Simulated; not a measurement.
# Au2Rb2Se2, PBE: a self-consistent calculation at fixed positions

Program: an electronic-structure code (development build), plane waves with its own PAW datasets. The cell matches entry 8103428 of the Crystallography Open Database, at 1.049 times its volume per atom.

## Input

Lengths are in Å, energies in eV and positions fractional. Keys for the starting density, mixing and convergence are left out.

```yaml
crystal:
  lattice:
    - [3.44561, 4.233091, 0.0]
    - [3.44561, -4.233091, 0.0]
    - [0.0, 0.0, -6.852608]
  atoms:
    - { symbol: Au, position: [0.0, 0.0, 0.0] }
    - { symbol: Au, position: [0.0, 0.0, 0.5] }
    - { symbol: Rb, position: [0.369, 0.631, 0.75] }
    - { symbol: Rb, position: [0.631, 0.369, 0.25] }
    - { symbol: Se, position: [0.7933, 0.2067, 0.75] }
    - { symbol: Se, position: [0.2067, 0.7933, 0.25] }
kpoints:
  mp_grid: { grid: [4, 4, 3], shift: [0.5, 0.5, 0.5] }
magnetization:
  spin_polarized: false
scf:
  occupations: { method: fermi_dirac }
  lower_state_search: "off"
hamiltonian:
  pseudopotentials: { kind: paw }
  xc: pbe
basis:
  ecutwfc: 420
```

## Result

- Free energy: -43776.0331 eV per cell, -7296.0055 eV per atom (its zero depends on the PAW datasets)
- Energy extrapolated to zero smearing: -43776.0331 eV per cell
- Valence electrons: 88
- k-points at the start of the run: 12
- Spin: not polarised

Electrons near each atom are the smooth valence density's integral over a sphere (radii in Å: Au 1.40, Rb 1.40, Se 1.40). The spheres may overlap, only waves up to 11 Å⁻¹ are summed, and the values aren't ionic charges.

| Atom | Electrons |
|---|---|
| Au 1 | 17.87 |
| Au 2 | 17.87 |
| Rb 3 | 7.46 |
| Rb 4 | 7.46 |
| Se 5 | 15.12 |
| Se 6 | 15.12 |

Long-wave Fourier components of the smooth valence density, as its integral over the cell times exp(-iG·r), in electrons:

| h k l | d, Å | Re | Im |
|---|---|---|---|
| 0 1 0 | 5.345 | 30.8 | 0.00 |
| 1 0 0 | 5.345 | 30.8 | 0.00 |
| 1 -1 0 | 4.233 | 6.16 | 0.00 |
| 0 1 1 | 4.214 | 16.5 | 0.00 |
| 0 1 -1 | 4.214 | -16.5 | 0.00 |
| 1 0 1 | 4.214 | -16.5 | 0.00 |
| 1 0 -1 | 4.214 | 16.5 | 0.00 |
| 1 -1 1 | 3.601 | -22.6 | 0.00 |
| 1 -1 -1 | 3.601 | 22.6 | 0.00 |
| 1 1 0 | 3.446 | 59.1 | 0.00 |
| 0 0 2 | 3.426 | -7.43 | 0.00 |
| 0 1 2 | 2.885 | 22.4 | 0.00 |
| 0 1 -2 | 2.885 | 22.4 | 0.00 |
| 1 0 2 | 2.885 | 22.4 | 0.00 |

This state isn't known to be the ground state.
